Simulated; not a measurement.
# SiOC2H4, PBE: a self-consistent calculation at fixed positions

Program: an electronic-structure code (development build), plane waves with its own PAW datasets. The system is an isolated atom, molecule or cluster in a periodic box.

## Input

Lengths are in Å, energies in eV and positions fractional. Keys for the starting density, mixing and convergence are left out.

```yaml
crystal:
  lattice:
    - [15.069222, 0.0, 0.0]
    - [0.0, 15.747159, 0.0]
    - [0.0, 0.0, 14.240914]
  atoms:
    - { symbol: Si, position: [0.548759786, 0.444291966, 0.5373382] }
    - { symbol: O, position: [0.504182873, 0.441519028, 0.426182648] }
    - { symbol: C, position: [0.454033224, 0.517710434, 0.413515887] }
    - { symbol: C, position: [0.415334499, 0.582768417, 0.404302975] }
    - { symbol: H, position: [0.47828018, 0.476082212, 0.600320605] }
    - { symbol: H, position: [0.57012297, 0.361449341, 0.56671474] }
    - { symbol: H, position: [0.622289728, 0.493245267, 0.542138703] }
    - { symbol: H, position: [0.377710272, 0.638550659, 0.399679395] }
kpoints:
  mp_grid: { grid: [1, 1, 1], shift: [0.0, 0.0, 0.0] }
magnetization:
  spin_polarized: false
scf:
  occupations: { method: fermi_dirac }
  lower_state_search: "off"
hamiltonian:
  pseudopotentials: { kind: paw }
  xc: pbe
basis:
  ecutwfc: 420
```

## Result

- Free energy: -1765.1704 eV per cell, -220.6463 eV per atom (its zero depends on the PAW datasets)
- Energy extrapolated to zero smearing: -1765.1704 eV per cell
- Valence electrons: 22
- k-points at the start of the run: 1
- Spin: not polarised

Electrons near each atom are the smooth valence density's integral over a sphere (radii in Å: Si 1.40, O 0.95, C 1.06, H 0.66). The spheres may overlap, only waves up to 11 Å⁻¹ are summed, and the values aren't ionic charges.

| Atom | Electrons |
|---|---|
| Si 1 | 4.69 |
| O 2 | 5.82 |
| C 3 | 4.67 |
| C 4 | 4.60 |
| H 5 | 0.73 |
| H 6 | 0.78 |
| H 7 | 0.81 |
| H 8 | 0.88 |

Long-wave Fourier components of the smooth valence density, as its integral over the cell times exp(-iG·r), in electrons:

| h k l | d, Å | Re | Im |
|---|---|---|---|
| 0 1 0 | 15.747 | -19.7 | -1.26 |
| 1 0 0 | 15.069 | -19.9 | -1.55 |
| 0 0 1 | 14.241 | -18.9 | -5.41 |
| 1 1 0 | 10.887 | 20.2 | 2.83 |
| 1 -1 0 | 10.887 | 15.6 | -0.24 |
| 0 1 1 | 10.562 | 18.3 | 6.26 |
| 0 1 -1 | 10.562 | 15.5 | -3.48 |
| 1 0 1 | 10.350 | 14.7 | 5.94 |
| 1 0 -1 | 10.350 | 19.6 | -3.96 |
| 1 1 1 | 8.649 | -16.3 | -7.57 |
| 1 1 -1 | 8.649 | -18.3 | 2.77 |
| 1 -1 1 | 8.649 | -10.3 | -3.04 |
| 1 -1 -1 | 8.649 | -16.6 | 4.59 |
| 0 2 0 | 7.874 | 13.8 | 2.29 |

This state isn't known to be the ground state.
